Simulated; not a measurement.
# Ir3O6Na7, PBE: a self-consistent calculation at fixed positions

Program: an electronic-structure code (development build), plane waves with its own PAW datasets. The cell is a known structure type with other elements put in, then strained and with its atoms displaced. It was generated, and needn't be a real material.

## Input

Lengths are in Å, energies in eV and positions fractional. Keys for the starting density, mixing and convergence are left out.

```yaml
crystal:
  lattice:
    - [-0.070469, 4.251107, -0.010794]
    - [5.241263, -2.21289, -0.081801]
    - [0.359095, 0.023306, -10.345128]
  atoms:
    - { symbol: Ir, position: [0.579801, 0.17394, 0.752084] }
    - { symbol: Ir, position: [0.426938, 0.843024, 0.245931] }
    - { symbol: Ir, position: [0.008021, 0.004452, 0.988745] }
    - { symbol: O, position: [0.649609, 0.338797, 0.609145] }
    - { symbol: O, position: [0.331487, 0.639502, 0.389999] }
    - { symbol: O, position: [0.310534, 0.636443, 0.105819] }
    - { symbol: O, position: [0.683566, 0.374195, 0.888633] }
    - { symbol: Na, position: [0.256769, 0.53796, 0.896418] }
    - { symbol: Na, position: [0.721975, 0.451407, 0.101153] }
    - { symbol: Na, position: [0.498482, 0.016364, 0.494964] }
    - { symbol: Na, position: [0.853434, 0.70945, 0.717815] }
    - { symbol: Na, position: [0.139751, 0.285866, 0.278126] }
    - { symbol: O, position: [0.41565, 0.835784, 0.735574] }
    - { symbol: O, position: [0.573972, 0.153114, 0.269281] }
    - { symbol: Na, position: [0.234794, 0.464453, 0.584796] }
    - { symbol: Na, position: [0.779894, 0.547665, 0.412793] }
kpoints:
  mp_grid: { grid: [5, 4, 2], shift: [0.5, 0.5, 0.0] }
magnetization:
  spin_polarized: false
scf:
  occupations: { method: fermi_dirac }
  lower_state_search: "off"
hamiltonian:
  pseudopotentials: { kind: paw }
  xc: pbe
basis:
  ecutwfc: 420
```

## Result

- Free energy: -49605.8390 eV per cell, -3100.3649 eV per atom (its zero depends on the PAW datasets)
- Energy extrapolated to zero smearing: -49605.6384 eV per cell
- Valence electrons: 150
- k-points at the start of the run: 20
- Spin: not polarised

Electrons near each atom are the smooth valence density's integral over a sphere (radii in Å: Ir 1.40, O 0.95, Na 1.40). The spheres may overlap, only waves up to 11 Å⁻¹ are summed, and the values aren't ionic charges.

| Atom | Electrons |
|---|---|
| Ir 1 | 17.45 |
| Ir 2 | 17.43 |
| Ir 3 | 15.52 |
| O 4 | 5.98 |
| O 5 | 5.84 |
| O 6 | 5.66 |
| O 7 | 5.72 |
| Na 8 | 8.59 |
| Na 9 | 8.51 |
| Na 10 | 8.60 |
| Na 11 | 8.60 |
| Na 12 | 8.59 |
| O 13 | 5.80 |
| O 14 | 5.98 |
| Na 15 | 8.62 |
| Na 16 | 8.61 |

Long-wave Fourier components of the smooth valence density, as its integral over the cell times exp(-iG·r), in electrons:

| h k l | d, Å | Re | Im |
|---|---|---|---|
| 0 0 1 | 10.338 | 2.91 | 1.00 |
| 0 1 0 | 5.198 | -6.03 | -1.85 |
| 0 0 2 | 5.169 | -15.2 | 2.40 |
| 0 1 1 | 4.743 | 15.9 | -0.83 |
| 0 1 -1 | 4.551 | -3.08 | 1.23 |
| 1 -1 0 | 3.980 | -23.8 | -1.86 |
| 1 0 0 | 3.888 | -24.8 | -1.02 |
| 0 1 2 | 3.763 | -8.41 | 0.93 |
| 1 -1 -1 | 3.732 | -0.15 | -0.88 |
| 1 -1 1 | 3.697 | 28.6 | 1.97 |
| 1 0 1 | 3.669 | 3.98 | 0.30 |
| 1 0 -1 | 3.610 | 27.9 | -1.48 |
| 0 1 -2 | 3.574 | -7.96 | -1.59 |
| 0 0 3 | 3.446 | 9.37 | 1.45 |

This state isn't known to be the ground state.
